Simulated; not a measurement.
# F6CdPt, HSE06: a self-consistent calculation at fixed positions

Program: an electronic-structure code (development build), plane waves with its own PAW datasets. The cell is strained, with displaced atoms. It was generated, and needn't be a real material.

## Input

Lengths are in Å, energies in eV and positions fractional. Keys for the starting density, mixing and convergence are left out.

```yaml
crystal:
  lattice:
    - [5.243169, -0.010827, 0.017927]
    - [-2.630961, 4.489138, -0.026413]
    - [-2.607637, 1.480798, 4.913988]
  atoms:
    - { symbol: F, position: [0.275838, 0.101078, 0.774121] }
    - { symbol: F, position: [0.924409, 0.363315, 0.7914] }
    - { symbol: F, position: [0.617892, 0.786675, 0.755872] }
    - { symbol: F, position: [0.746695, 0.935974, 0.204385] }
    - { symbol: F, position: [0.069203, 0.597521, 0.238781] }
    - { symbol: F, position: [0.367422, 0.272952, 0.186999] }
    - { symbol: Cd, position: [0.494265, 0.485668, 0.501928] }
    - { symbol: Pt, position: [0.998471, 0.993074, 0.007087] }
kpoints:
  mp_grid: { grid: [3, 3, 2], shift: [0, 0, 0] }
magnetization:
  spin_polarized: false
scf:
  occupations: { method: fermi_dirac }
hamiltonian:
  pseudopotentials: { kind: paw }
  xc: hse06
basis:
  ecutwfc: 420
```

## Result

The hybrid ran on the mesh above. Its free energy and density were then corrected to a 4×4×4 mesh, by adding the change that a PBE run showed between the two meshes.

- Free energy: -25628.6803 eV per cell, -3203.5850 eV per atom (its zero depends on the PAW datasets)
- Valence electrons: 80
- k-points at the start of the run: 10
- Spin: not polarised

Electrons near each atom are the smooth valence density's integral over a sphere (radii in Å: F 0.96, Cd 1.40, Pt 1.40). The spheres may overlap, only waves up to 11 Å⁻¹ are summed, and the values aren't ionic charges.

| Atom | Electrons |
|---|---|
| F 1 | 6.72 |
| F 2 | 6.76 |
| F 3 | 6.74 |
| F 4 | 6.72 |
| F 5 | 6.72 |
| F 6 | 6.77 |
| Cd 7 | 18.56 |
| Pt 8 | 17.36 |

Long-wave Fourier components of the smooth valence density, as the integral over the cell of the density times exp(-iG·r), in electrons:

| h k l | d, Å | Re | Im |
|---|---|---|---|
| 0 0 1 | 4.929 | 5.20 | 0.08 |
| 1 0 0 | 4.323 | -1.29 | -0.59 |
| 1 -1 -1 | 4.323 | -0.30 | 1.56 |
| 0 1 0 | 4.300 | -0.42 | -3.36 |
| 1 -1 0 | 3.882 | 29.3 | 2.08 |
| 1 0 -1 | 3.852 | 29.4 | 3.06 |
| 0 1 1 | 3.821 | 30.6 | 1.10 |
| 1 0 1 | 2.864 | 21.4 | -1.91 |
| 0 1 -1 | 2.863 | 21.5 | -2.79 |
| 1 -1 -2 | 2.851 | 22.3 | 2.24 |
| 2 -1 -1 | 2.622 | 10.4 | 0.33 |
| 1 -2 -1 | 2.601 | 5.33 | -2.40 |
| 1 1 0 | 2.592 | 4.61 | 3.62 |
| 1 -1 1 | 2.488 | -2.88 | -0.24 |

This state isn't known to be the ground state.
